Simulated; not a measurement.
# Mg3GaF6, PBEsol: a self-consistent calculation at fixed positions

Program: an electronic-structure code (development build), plane waves with its own PAW datasets. The cell is a known structure type with other elements put in, then strained and with its atoms displaced. It was generated, and needn't be a real material.

## Input

Lengths are in Å, energies in eV and positions fractional. Keys for the starting density, mixing and convergence are left out.

```yaml
crystal:
  lattice:
    - [-0.060821, 3.889924, 4.111918]
    - [3.594556, 0.121341, 3.929755]
    - [3.676077, 3.789282, 0.03982]
  atoms:
    - { symbol: Mg, position: [0.257626, 0.24974, 0.242904] }
    - { symbol: Mg, position: [0.74419, 0.754082, 0.744085] }
    - { symbol: Mg, position: [0.986736, 0.996208, 0.001952] }
    - { symbol: Ga, position: [0.500103, 0.500362, 0.493583] }
    - { symbol: F, position: [0.703534, 0.291782, 0.286366] }
    - { symbol: F, position: [0.284228, 0.698525, 0.2974] }
    - { symbol: F, position: [0.281747, 0.698749, 0.710414] }
    - { symbol: F, position: [0.709599, 0.285858, 0.705372] }
    - { symbol: F, position: [0.291966, 0.289569, 0.705228] }
    - { symbol: F, position: [0.708616, 0.716136, 0.289613] }
kpoints:
  mp_grid: { grid: [4, 4, 4], shift: [0.5, 0.5, 0.0] }
magnetization:
  spin_polarized: false
scf:
  occupations: { method: fermi_dirac, width: 0.1205 }
  lower_state_search: "off"
hamiltonian:
  pseudopotentials: { kind: paw }
  xc: pbesol
basis:
  ecutwfc: 420
```

## Result

- Free energy: -14276.4789 eV per cell, -1427.6479 eV per atom (its zero depends on the PAW datasets)
- Energy extrapolated to zero smearing: -14276.4186 eV per cell
- Valence electrons: 85
- k-points at the start of the run: 32
- Spin: not polarised

Electrons near each atom are the smooth valence density's integral over a sphere (radii in Å: Mg 1.40, Ga 1.40, F 0.96). The spheres may overlap, only waves up to 11 Å⁻¹ are summed, and the values aren't ionic charges.

| Atom | Electrons |
|---|---|
| Mg 1 | 8.82 |
| Mg 2 | 8.82 |
| Mg 3 | 8.99 |
| Ga 4 | 20.17 |
| F 5 | 7.01 |
| F 6 | 6.97 |
| F 7 | 7.01 |
| F 8 | 6.94 |
| F 9 | 6.87 |
| F 10 | 6.85 |

Long-wave Fourier components of the smooth valence density, as its integral over the cell times exp(-iG·r), in electrons:

| h k l | d, Å | Re | Im |
|---|---|---|---|
| 1 0 0 | 4.521 | -12.4 | 0.47 |
| 1 1 1 | 4.429 | -11.5 | -0.11 |
| 0 0 1 | 4.377 | -12.2 | -0.55 |
| 0 1 0 | 4.253 | -12.0 | -0.02 |
| 1 1 0 | 3.994 | 15.7 | 3.04 |
| 1 0 1 | 3.774 | 15.7 | 1.14 |
| 0 1 1 | 3.664 | 15.6 | 0.07 |
| 2 1 1 | 2.825 | 21.0 | 2.51 |
| 1 0 -1 | 2.752 | 21.1 | -0.18 |
| 0 1 -1 | 2.668 | 21.1 | -0.80 |
| 1 2 1 | 2.651 | 20.9 | 1.57 |
| 1 1 2 | 2.638 | 21.0 | 0.89 |
| 1 -1 0 | 2.620 | 20.8 | 0.78 |
| 2 1 0 | 2.440 | 1.97 | 0.69 |

This state isn't known to be the ground state.
